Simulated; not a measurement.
# Si2O6Na4, r2SCAN: a self-consistent calculation at fixed positions

Program: an electronic-structure code (development build), plane waves with its own PAW datasets. The cell is strained, with displaced atoms. It was generated, and needn't be a real material.

## Input

Lengths are in Å, energies in eV and positions fractional. Keys for the starting density, mixing and convergence are left out.

```yaml
crystal:
  lattice:
    - [-0.014728, 6.157575, 0.018133]
    - [5.067755, -3.091546, 0.062942]
    - [-0.066416, -0.014488, -4.903355]
  atoms:
    - { symbol: Si, position: [0.144208, 0.006574, 0.432537] }
    - { symbol: Si, position: [0.843161, 0.99301, 0.908056] }
    - { symbol: O, position: [0.412266, 0.273232, 0.495972] }
    - { symbol: O, position: [0.584027, 0.748415, 0.001233] }
    - { symbol: O, position: [0.130724, 0.747384, 0.536741] }
    - { symbol: O, position: [0.837745, 0.263519, 0.9762] }
    - { symbol: Na, position: [0.525313, 0.350362, 0.984457] }
    - { symbol: Na, position: [0.491248, 0.637922, 0.491385] }
    - { symbol: Na, position: [0.15071, 0.667512, 0.002249] }
    - { symbol: Na, position: [0.834929, 0.301329, 0.487737] }
    - { symbol: O, position: [0.074532, 0.007821, 0.09188] }
    - { symbol: O, position: [0.955818, 0.005147, 0.582039] }
kpoints:
  mp_grid: { grid: [4, 4, 4], shift: [0.5, 0.0, 0.5] }
magnetization:
  spin_polarized: false
scf:
  occupations: { method: gaussian, width: 0.0168 }
  lower_state_search: "off"
hamiltonian:
  pseudopotentials: { kind: paw }
  xc: r2scan
basis:
  ecutwfc: 500
```

## Result

- Free energy: -10655.6017 eV per cell, -887.9668 eV per atom (its zero depends on the PAW datasets)
- Energy extrapolated to zero smearing: -10655.6017 eV per cell
- Valence electrons: 80
- k-points at the start of the run: 32
- Spin: not polarised

Electrons near each atom are the smooth valence density's integral over a sphere (radii in Å: Si 1.40, O 0.95, Na 1.40). The spheres may overlap, only waves up to 11 Å⁻¹ are summed, and the values aren't ionic charges.

| Atom | Electrons |
|---|---|
| Si 1 | 8.69 |
| Si 2 | 6.97 |
| O 3 | 5.88 |
| O 4 | 5.86 |
| O 5 | 5.85 |
| O 6 | 5.83 |
| Na 7 | 8.45 |
| Na 8 | 8.59 |
| Na 9 | 8.47 |
| Na 10 | 8.41 |
| O 11 | 5.97 |
| O 12 | 6.20 |

Long-wave Fourier components of the smooth valence density, as the integral over the cell of the density times exp(-iG·r), in electrons:

| h k l | d, Å | Re | Im |
|---|---|---|---|
| 1 -1 0 | 5.272 | 3.36 | -1.21 |
| 1 0 0 | 5.248 | 3.16 | 0.81 |
| 0 1 0 | 5.059 | -1.88 | -1.39 |
| 0 0 1 | 4.902 | -0.28 | 1.59 |
| 1 0 -1 | 3.618 | 1.76 | 1.07 |
| 1 -1 1 | 3.607 | -4.67 | -2.45 |
| 1 -1 -1 | 3.573 | -1.72 | -0.37 |
| 0 1 -1 | 3.570 | -0.59 | 2.06 |
| 1 0 1 | 3.548 | -3.24 | 2.33 |
| 0 1 1 | 3.472 | -0.93 | 1.82 |
| 2 -1 0 | 3.079 | -26.0 | -3.01 |
| 1 -2 0 | 2.964 | 19.8 | -0.87 |
| 1 1 0 | 2.952 | 28.7 | 0.49 |
| 2 -2 0 | 2.636 | 12.8 | -0.65 |

This state isn't known to be the ground state.
